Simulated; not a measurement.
# I2Cs2Cl4, PBE: a self-consistent calculation at fixed positions

Program: an electronic-structure code (development build), plane waves with its own PAW datasets. The cell is strained, with displaced atoms. It was generated, and needn't be a real material.

## Input

Lengths are in Å, energies in eV and positions fractional. Keys for the starting density, mixing and convergence are left out.

```yaml
crystal:
  lattice:
    - [9.254513, -5.189324, -0.02544]
    - [1.864865, 5.24137, -0.016163]
    - [1.827403, 1.300957, 5.074407]
  atoms:
    - { symbol: I, position: [0.26194, 0.715072, 0.487539] }
    - { symbol: I, position: [0.786471, 0.298389, 0.467312] }
    - { symbol: Cs, position: [0.970126, 0.005913, 0.984955] }
    - { symbol: Cs, position: [0.549341, 0.548954, 0.065652] }
    - { symbol: Cl, position: [0.175052, 0.462707, 0.311947] }
    - { symbol: Cl, position: [0.621398, 0.99929, 0.278357] }
    - { symbol: Cl, position: [0.353373, 0.074438, 0.676423] }
    - { symbol: Cl, position: [0.882544, 0.574974, 0.725372] }
kpoints:
  mp_grid: { grid: [2, 4, 4], shift: [0.0, 0.0, 0.5] }
magnetization:
  spin_polarized: false
scf:
  occupations: { method: cold, width: 0.0914 }
  lower_state_search: "off"
hamiltonian:
  pseudopotentials: { kind: paw }
  xc: pbe
basis:
  ecutwfc: 420
```

## Result

- Free energy: -30692.3956 eV per cell, -3836.5494 eV per atom (its zero depends on the PAW datasets)
- Energy extrapolated to zero smearing: -30692.3974 eV per cell
- Valence electrons: 80
- k-points at the start of the run: 16
- Spin: not polarised

Electrons near each atom are the smooth valence density's integral over a sphere (radii in Å: I 1.40, Cs 1.40, Cl 1.28). The spheres may overlap, only waves up to 11 Å⁻¹ are summed, and the values aren't ionic charges.

| Atom | Electrons |
|---|---|
| I 1 | 15.26 |
| I 2 | 14.95 |
| Cs 3 | 6.68 |
| Cs 4 | 6.70 |
| Cl 5 | 6.43 |
| Cl 6 | 6.14 |
| Cl 7 | 6.19 |
| Cl 8 | 6.16 |

Long-wave Fourier components of the smooth valence density, as its integral over the cell times exp(-iG·r), in electrons:

| h k l | d, Å | Re | Im |
|---|---|---|---|
| 1 0 0 | 10.146 | 1.67 | 1.26 |
| 0 1 0 | 5.099 | -6.55 | 0.58 |
| 0 0 1 | 5.083 | -22.5 | -5.70 |
| 1 -1 0 | 5.073 | -23.7 | 2.69 |
| 2 0 0 | 5.073 | -19.8 | 7.82 |
| 1 0 1 | 5.063 | 1.07 | 10.8 |
| 0 1 1 | 4.528 | 4.75 | 4.62 |
| 1 1 0 | 4.170 | 16.1 | -3.04 |
| 1 0 -1 | 4.159 | -2.47 | 1.02 |
| 1 1 1 | 4.138 | -2.55 | -4.80 |
| 1 -1 -1 | 4.132 | 18.4 | -5.15 |
| 2 -1 0 | 4.128 | 4.68 | 0.18 |
| 2 0 1 | 4.126 | 15.4 | -4.81 |
| 3 0 0 | 3.382 | -3.54 | 12.7 |

This state isn't known to be the ground state.
